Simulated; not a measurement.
# Pb2Mn2Rh4, HSE06: a self-consistent calculation at fixed positions

Program: an electronic-structure code (development build), plane waves with its own PAW datasets. The cell is strained, with displaced atoms. It was generated, and needn't be a real material.

## Input

Lengths are in Å, energies in eV and positions fractional. Keys for the starting density, mixing and convergence are left out.

```yaml
crystal:
  lattice:
    - [-3.068266, -0.02759, 3.10378]
    - [3.064103, 0.008065, 3.099616]
    - [0.035655, 6.158518, -0.019525]
  atoms:
    - { symbol: Pb, position: [0.005023, 0.944132, 0.505426] }
    - { symbol: Pb, position: [0.550044, 0.529585, 0.006875] }
    - { symbol: Mn, position: [0.980636, 0.020436, 0.0105] }
    - { symbol: Mn, position: [0.501999, 0.500756, 0.511541] }
    - { symbol: Rh, position: [0.980969, 0.445263, 0.240682] }
    - { symbol: Rh, position: [0.51472, 0.026766, 0.749821] }
    - { symbol: Rh, position: [0.015558, 0.548099, 0.755062] }
    - { symbol: Rh, position: [0.493137, 0.974422, 0.272835] }
kpoints:
  mp_grid: { grid: [3, 3, 2], shift: [0, 0, 0] }
magnetization:
  spin_polarized: false
scf:
  occupations: { method: fermi_dirac }
hamiltonian:
  pseudopotentials: { kind: paw }
  xc: hse06
basis:
  ecutwfc: 420
```

## Result

The hybrid ran on the mesh above. Its free energy and density were then corrected to a 4×4×3 mesh, by adding the change that a PBE run showed between the two meshes.

- Free energy: -57228.5129 eV per cell, -7153.5641 eV per atom (its zero depends on the PAW datasets)
- Valence electrons: 126
- k-points at the start of the run: 10
- Spin: not polarised

Electrons near each atom are the smooth valence density's integral over a sphere (radii in Å: Pb 1.40, Mn 1.40, Rh 1.40). The spheres may overlap, only waves up to 11 Å⁻¹ are summed, and the values aren't ionic charges.

| Atom | Electrons |
|---|---|
| Pb 1 | 12.60 |
| Pb 2 | 12.53 |
| Mn 3 | 14.64 |
| Mn 4 | 14.58 |
| Rh 5 | 16.66 |
| Rh 6 | 16.52 |
| Rh 7 | 16.70 |
| Rh 8 | 16.57 |

Long-wave Fourier components of the smooth valence density, as its integral over the cell times exp(-iG·r), in electrons:

| h k l | d, Å | Re | Im |
|---|---|---|---|
| 0 0 1 | 6.158 | -0.82 | 0.16 |
| 1 0 0 | 4.364 | 0.32 | 5.46 |
| 0 1 0 | 4.358 | 0.49 | 3.19 |
| 1 0 -1 | 3.582 | 7.23 | 5.30 |
| 0 1 1 | 3.564 | -0.87 | -4.31 |
| 0 1 -1 | 3.551 | 6.98 | -2.31 |
| 1 0 1 | 3.539 | 9.68 | 3.39 |
| 1 1 0 | 3.102 | -6.20 | -1.59 |
| 0 0 2 | 3.079 | -7.13 | -1.64 |
| 1 -1 0 | 3.066 | -7.80 | -0.65 |
| 1 1 -1 | 2.777 | 13.4 | -4.96 |
| 1 1 1 | 2.763 | -13.2 | -5.39 |
| 1 -1 -1 | 2.757 | -5.74 | 4.28 |
| 1 -1 1 | 2.732 | 7.03 | 3.88 |

This state isn't known to be the ground state.
